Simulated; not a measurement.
# LaIr3B2, r2SCAN: a self-consistent calculation at fixed positions

Program: an electronic-structure code (development build), plane waves with its own PAW datasets. The cell is strained, with displaced atoms. It was generated, and needn't be a real material.

## Input

Lengths are in Å, energies in eV and positions fractional. Keys for the starting density, mixing and convergence are left out.

```yaml
crystal:
  lattice:
    - [5.782312, 0.079257, -0.063743]
    - [-2.822517, 4.964044, -0.078521]
    - [-0.035833, -0.071658, 3.15455]
  atoms:
    - { symbol: La, position: [0.997367, 0.003383, 0.028515] }
    - { symbol: Ir, position: [0.502719, 0.99257, 0.481911] }
    - { symbol: Ir, position: [0.510681, 0.501418, 0.533977] }
    - { symbol: Ir, position: [0.007572, 0.505753, 0.471052] }
    - { symbol: B, position: [0.325509, 0.669249, 0.976693] }
    - { symbol: B, position: [0.657107, 0.344615, 0.975736] }
kpoints:
  mp_grid: { grid: [4, 4, 6], shift: [0.0, 0.0, 0.0] }
magnetization:
  spin_polarized: false
scf:
  occupations: { method: methfessel_paxton, width: 0.0192 }
  lower_state_search: "off"
hamiltonian:
  pseudopotentials: { kind: paw }
  xc: r2scan
basis:
  ecutwfc: 500
```

## Result

- Free energy: -42427.4287 eV per cell, -7071.2381 eV per atom (its zero depends on the PAW datasets)
- Energy extrapolated to zero smearing: -42427.4287 eV per cell
- Valence electrons: 68
- k-points at the start of the run: 52
- Spin: not polarised

Electrons near each atom are the smooth valence density's integral over a sphere (radii in Å: La 1.40, Ir 1.40, B 1.15). The spheres may overlap, only waves up to 11 Å⁻¹ are summed, and the values aren't ionic charges.

| Atom | Electrons |
|---|---|
| La 1 | 8.25 |
| Ir 2 | 16.06 |
| Ir 3 | 16.17 |
| Ir 4 | 16.06 |
| B 5 | 2.92 |
| B 6 | 2.94 |

Long-wave Fourier components of the smooth valence density, as its integral over the cell times exp(-iG·r), in electrons:

| h k l | d, Å | Re | Im |
|---|---|---|---|
| 1 0 0 | 5.062 | -8.82 | 0.51 |
| 0 1 0 | 4.998 | -8.91 | 1.23 |
| 1 -1 0 | 4.947 | -8.64 | 0.30 |
| 0 0 1 | 3.152 | -23.7 | -1.17 |
| 1 1 0 | 2.921 | -3.60 | -0.18 |
| 2 -1 0 | 2.890 | -3.61 | 1.65 |
| 1 -2 0 | 2.854 | -3.61 | 2.36 |
| 1 0 -1 | 2.727 | 11.2 | 3.01 |
| 0 1 -1 | 2.721 | 10.7 | 1.30 |
| 1 -1 1 | 2.662 | 11.1 | 3.62 |
| 1 -1 -1 | 2.654 | 10.5 | -3.88 |
| 1 0 1 | 2.627 | 10.3 | -3.49 |
| 0 1 1 | 2.614 | 10.2 | -2.79 |
| 2 0 0 | 2.531 | 26.2 | -2.19 |

This state isn't known to be the ground state.
